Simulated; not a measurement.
# BiN3, r2SCAN: a self-consistent calculation at fixed positions

Program: an electronic-structure code (development build), plane waves with its own PAW datasets. The cell is a known structure type with other elements put in, at an estimated volume. It was generated, and needn't be a real material.

## Input

Lengths are in Å, energies in eV and positions fractional. Keys for the starting density, mixing and convergence are left out.

```yaml
crystal:
  lattice:
    - [0.0, 2.785819, 2.785819]
    - [2.785819, 0.0, 2.785819]
    - [2.785819, 2.785819, 0.0]
  atoms:
    - { symbol: Bi, position: [0.0, 0.0, 0.0] }
    - { symbol: "N", position: [0.5, 0.5, 0.5] }
    - { symbol: "N", position: [0.25, 0.25, 0.25] }
    - { symbol: "N", position: [0.75, 0.75, 0.75] }
kpoints:
  mp_grid: { grid: [6, 6, 6], shift: [0.0, 0.0, 0.0] }
magnetization:
  spin_polarized: false
scf:
  occupations: { method: fermi_dirac }
  lower_state_search: "off"
hamiltonian:
  pseudopotentials: { kind: paw }
  xc: r2scan
basis:
  ecutwfc: 500
```

## Result

- Free energy: -13554.3645 eV per cell, -3388.5911 eV per atom (its zero depends on the PAW datasets)
- Energy extrapolated to zero smearing: -13554.3115 eV per cell
- Valence electrons: 30
- k-points at the start of the run: 16
- Spin: not polarised

Electrons near each atom are the smooth valence density's integral over a sphere (radii in Å: Bi 1.40, N 1.02). The spheres may overlap, only waves up to 11 Å⁻¹ are summed, and the values aren't ionic charges.

| Atom | Electrons |
|---|---|
| Bi 1 | 12.74 |
| N 2 | 4.31 |
| N 3 | 4.57 |
| N 4 | 4.57 |

Long-wave Fourier components of the smooth valence density, as its integral over the cell times exp(-iG·r), in electrons:

| h k l | d, Å | Re | Im |
|---|---|---|---|
| 1 1 1 | 3.217 | 4.94 | 0.00 |
| 0 0 1 | 3.217 | 4.94 | 0.00 |
| 0 1 0 | 3.217 | 4.94 | 0.00 |
| 1 0 0 | 3.217 | 4.94 | 0.00 |
| 0 1 1 | 2.786 | 3.99 | 0.00 |
| 1 0 1 | 2.786 | 3.99 | 0.00 |
| 1 1 0 | 2.786 | 3.99 | 0.00 |
| 1 2 1 | 1.970 | 10.1 | 0.00 |
| 2 1 1 | 1.970 | 10.1 | 0.00 |
| 0 1 -1 | 1.970 | 10.1 | 0.00 |
| 1 0 -1 | 1.970 | 10.1 | 0.00 |
| 1 1 2 | 1.970 | 10.1 | 0.00 |
| 1 -1 0 | 1.970 | 10.1 | 0.00 |
| 1 2 2 | 1.680 | 1.73 | 0.00 |

This state isn't known to be the ground state.
